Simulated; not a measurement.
# O6Mn2Hg2, r2SCAN: a self-consistent calculation at fixed positions

Program: an electronic-structure code (development build), plane waves with its own PAW datasets. The cell is a known structure type with other elements put in, at an estimated volume. It was generated, and needn't be a real material.

## Input

Lengths are in Å, energies in eV and positions fractional. Keys for the starting density, mixing and convergence are left out.

```yaml
crystal:
  lattice:
    - [2.70747059, 4.68947499, 0.0]
    - [-2.70747059, 4.68947499, 0.0]
    - [-2.70747059, 1.56315495, 4.56573266]
  atoms:
    - { symbol: O, position: [0.665, 0.085, 0.75] }
    - { symbol: O, position: [0.25, 0.915, 0.75] }
    - { symbol: O, position: [0.835, 0.5, 0.75] }
    - { symbol: O, position: [0.75, 0.085, 0.25] }
    - { symbol: O, position: [0.335, 0.915, 0.25] }
    - { symbol: O, position: [0.165, 0.5, 0.25] }
    - { symbol: Mn, position: [0.0, 0.0, 0.0] }
    - { symbol: Mn, position: [0.5, 0.0, 0.5] }
    - { symbol: Hg, position: [0.25, 0.5, 0.75] }
    - { symbol: Hg, position: [0.75, 0.5, 0.25] }
kpoints:
  mp_grid: { grid: [4, 5, 4], shift: [0.5, 0.0, 0.5] }
magnetization:
  spin_polarized: false
scf:
  occupations: { method: fermi_dirac, width: 0.0121 }
  lower_state_search: "off"
hamiltonian:
  pseudopotentials: { kind: paw }
  xc: r2scan
basis:
  ecutwfc: 500
```

## Result

- Free energy: -38867.1929 eV per cell, -3886.7193 eV per atom (its zero depends on the PAW datasets)
- Energy extrapolated to zero smearing: -38867.1909 eV per cell
- Valence electrons: 106
- k-points at the start of the run: 40
- Spin: not polarised

Electrons near each atom are the smooth valence density's integral over a sphere (radii in Å: O 0.95, Mn 1.40, Hg 1.40). The spheres may overlap, only waves up to 11 Å⁻¹ are summed, and the values aren't ionic charges.

| Atom | Electrons |
|---|---|
| O 1 | 5.60 |
| O 2 | 5.60 |
| O 3 | 5.60 |
| O 4 | 5.60 |
| O 5 | 5.60 |
| O 6 | 5.60 |
| Mn 7 | 15.02 |
| Mn 8 | 15.02 |
| Hg 9 | 18.44 |
| Hg 10 | 18.44 |

Long-wave Fourier components of the smooth valence density, as the integral over the cell of the density times exp(-iG·r), in electrons:

| h k l | d, Å | Re | Im |
|---|---|---|---|
| 0 1 0 | 3.869 | 0.90 | 0.00 |
| 1 0 -1 | 3.869 | 0.89 | 0.00 |
| 1 1 1 | 3.869 | 0.90 | 0.00 |
| 1 1 -1 | 2.765 | 36.5 | 0.00 |
| 0 1 2 | 2.765 | 36.5 | 0.00 |
| 1 0 1 | 2.765 | 36.5 | 0.00 |
| 2 1 0 | 2.708 | 31.7 | 0.00 |
| 1 -1 -1 | 2.708 | 31.7 | 0.00 |
| 1 2 1 | 2.708 | 31.7 | 0.00 |
| 2 1 -1 | 2.329 | -13.6 | 0.00 |
| 2 1 1 | 2.329 | 13.6 | 0.00 |
| 1 2 0 | 2.329 | 13.6 | 0.00 |
| 1 -1 0 | 2.329 | -13.6 | 0.00 |
| 1 -1 -2 | 2.329 | 13.6 | 0.00 |

This state isn't known to be the ground state. Spin polarisation was switched off, and a magnetic state may lie much lower.
